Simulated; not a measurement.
# Ca2Si3O10, r2SCAN: a self-consistent calculation at fixed positions

Program: an electronic-structure code (development build), plane waves with its own PAW datasets. The cell is a crystal's, with a point defect. It was generated, and needn't be a real material.

## Input

Lengths are in Å, energies in eV and positions fractional. Keys for the starting density, mixing and convergence are left out.

```yaml
crystal:
  lattice:
    - [-6.560323, -0.017773, -0.013018]
    - [-1.256742, -4.203969, 2.94974]
    - [-1.233947, 4.17454, 2.917137]
  atoms:
    - { symbol: Ca, position: [0.746094, 0.819842, 0.671571] }
    - { symbol: Ca, position: [0.2535, 0.170117, 0.322629] }
    - { symbol: Si, position: [0.499048, 0.501188, 0.997736] }
    - { symbol: Si, position: [0.251751, 0.814868, 0.685013] }
    - { symbol: Si, position: [0.743723, 0.193322, 0.318641] }
    - { symbol: O, position: [0.24896, 0.448164, 0.063466] }
    - { symbol: O, position: [0.748591, 0.552675, 0.94561] }
    - { symbol: O, position: [0.082363, 0.130224, 0.760312] }
    - { symbol: O, position: [0.407266, 0.748163, 0.375216] }
    - { symbol: O, position: [0.910848, 0.875054, 0.2306] }
    - { symbol: O, position: [0.587219, 0.264879, 0.637019] }
    - { symbol: O, position: [0.602492, 0.208912, 0.105134] }
    - { symbol: O, position: [0.899166, 0.398295, 0.302737] }
    - { symbol: O, position: [0.386519, 0.800354, 0.892072] }
    - { symbol: O, position: [0.11, 0.604451, 0.703318] }
kpoints:
  mp_grid: { grid: [3, 4, 4], shift: [0.5, 0.5, 0.0] }
magnetization:
  spin_polarized: false
scf:
  occupations: { method: fermi_dirac, width: 0.1145 }
  lower_state_search: "off"
hamiltonian:
  pseudopotentials: { kind: paw }
  xc: r2scan
basis:
  ecutwfc: 500
```

## Result

- Free energy: -11252.4979 eV per cell, -750.1665 eV per atom (its zero depends on the PAW datasets)
- Energy extrapolated to zero smearing: -11252.2217 eV per cell
- Valence electrons: 92
- k-points at the start of the run: 24
- Spin: not polarised

Electrons near each atom are the smooth valence density's integral over a sphere (radii in Å: Ca 1.40, Si 1.40, O 0.95). The spheres may overlap, only waves up to 11 Å⁻¹ are summed, and the values aren't ionic charges.

| Atom | Electrons |
|---|---|
| Ca 1 | 8.58 |
| Ca 2 | 8.63 |
| Si 3 | 6.16 |
| Si 4 | 7.74 |
| Si 5 | 7.11 |
| O 6 | 5.59 |
| O 7 | 5.60 |
| O 8 | 5.64 |
| O 9 | 5.91 |
| O 10 | 5.65 |
| O 11 | 5.91 |
| O 12 | 5.97 |
| O 13 | 5.69 |
| O 14 | 6.01 |
| O 15 | 5.70 |

Long-wave Fourier components of the smooth valence density, as its integral over the cell times exp(-iG·r), in electrons:

| h k l | d, Å | Re | Im |
|---|---|---|---|
| 1 0 0 | 6.044 | -2.81 | -0.56 |
| 0 1 0 | 4.826 | -2.58 | 0.11 |
| 0 0 1 | 4.791 | 2.42 | 0.10 |
| 1 1 0 | 4.549 | -1.03 | -0.54 |
| 1 0 1 | 4.513 | -5.46 | -0.20 |
| 0 1 -1 | 4.189 | 4.10 | 0.00 |
| 1 1 -1 | 3.446 | 2.90 | -0.01 |
| 1 -1 1 | 3.440 | -0.08 | -0.68 |
| 1 -1 0 | 3.291 | -0.29 | -0.60 |
| 1 0 -1 | 3.283 | -1.25 | 0.30 |
| 1 1 1 | 3.169 | 2.05 | 1.48 |
| 2 1 0 | 3.037 | -13.6 | -0.64 |
| 2 0 1 | 3.023 | 14.3 | -0.06 |
| 2 0 0 | 3.022 | -9.08 | 0.15 |

This state isn't known to be the ground state.
